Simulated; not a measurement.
# Co2H2Ce, r2SCAN +U: a self-consistent calculation at fixed positions

Program: an electronic-structure code (development build), plane waves with its own PAW datasets. The cell is a known structure type with other elements put in, at an estimated volume. It was generated, and needn't be a real material.

## Input

Lengths are in Å, energies in eV and positions fractional. Keys for the starting density, mixing and convergence are left out.

```yaml
crystal:
  lattice:
    - [2.05779362, 3.5642, 0.0]
    - [-2.05779362, 3.5642, 0.0]
    - [0.0, 0.0, 4.40206336]
  atoms:
    - { symbol: Co, position: [0.3333, 0.3334, 0.4656], spin: 3.0 }
    - { symbol: Co, position: [0.6667, 0.6666, 0.5344], spin: 3.0 }
    - { symbol: H, position: [0.3333, 0.3334, 0.1067] }
    - { symbol: H, position: [0.6667, 0.6666, 0.8933] }
    - { symbol: Ce, position: [0.0, 0.0, 0.0], spin: 1.0 }
kpoints:
  mp_grid: { grid: [5, 5, 4], shift: [0.0, 0.0, 0.5] }
magnetization:
  spin_polarized: true
scf:
  occupations: { method: fermi_dirac, width: 0.023 }
hamiltonian:
  pseudopotentials: { kind: paw }
  xc: r2scan
  hubbard:
    projectors: all-electron-ortho-atomic
    sites:
      - { species: Ce, l: f, u_eff: 4.12 }
      - { species: Co, l: d, u_eff: 2.12 }
basis:
  ecutwfc: 500
```

## Result

- Free energy: -16882.6965 eV per cell, -3376.5393 eV per atom (its zero depends on the PAW datasets)
- Energy extrapolated to zero smearing: -16882.6956 eV per cell
- Valence electrons: 48
- k-points at the start of the run: 50 (the crystal's symmetry wasn't imposed)
- Spin: collinear
- Total spin moment of the cell: about 2.9 μB

Electrons near each atom are the smooth valence density's integral over a sphere (radii in Å: Co 1.39, H 0.66, Ce 1.40). The spheres may overlap, only waves up to 11 Å⁻¹ are summed, and the values aren't ionic charges. The spin moments are the program's own, from other spheres that don't overlap.

| Atom | Electrons | Spin moment, μB |
|---|---|---|
| Co 1 | 16.69 | 1.57 |
| Co 2 | 16.69 | 1.57 |
| H 3 | 0.73 | -0.01 |
| H 4 | 0.73 | -0.01 |
| Ce 5 | 9.32 | -0.93 |

Long-wave Fourier components of the smooth valence density, as its integral over the cell times exp(-iG·r), in electrons:

| h k l | d, Å | Re | Im |
|---|---|---|---|
| 0 0 1 | 4.402 | -19.8 | 0.00 |
| 0 1 0 | 3.564 | -8.52 | 0.00 |
| 1 0 0 | 3.564 | -8.52 | 0.01 |
| 1 1 0 | 3.564 | -8.52 | 0.01 |
| 0 1 1 | 2.770 | 9.90 | 0.00 |
| 0 1 -1 | 2.770 | 20.4 | 0.00 |
| 1 0 1 | 2.770 | 9.88 | 0.03 |
| 1 0 -1 | 2.770 | 20.4 | -0.01 |
| 1 1 1 | 2.770 | 20.4 | -0.01 |
| 1 1 -1 | 2.770 | 9.88 | 0.03 |
| 0 0 2 | 2.201 | 21.2 | 0.00 |
| 1 -1 0 | 2.058 | 22.4 | -0.01 |
| 1 2 0 | 2.058 | 22.4 | -0.01 |
| 2 1 0 | 2.058 | 22.4 | -0.04 |

This state isn't known to be the ground state. An open f shell has many self-consistent states, and a run often ends in a higher one.
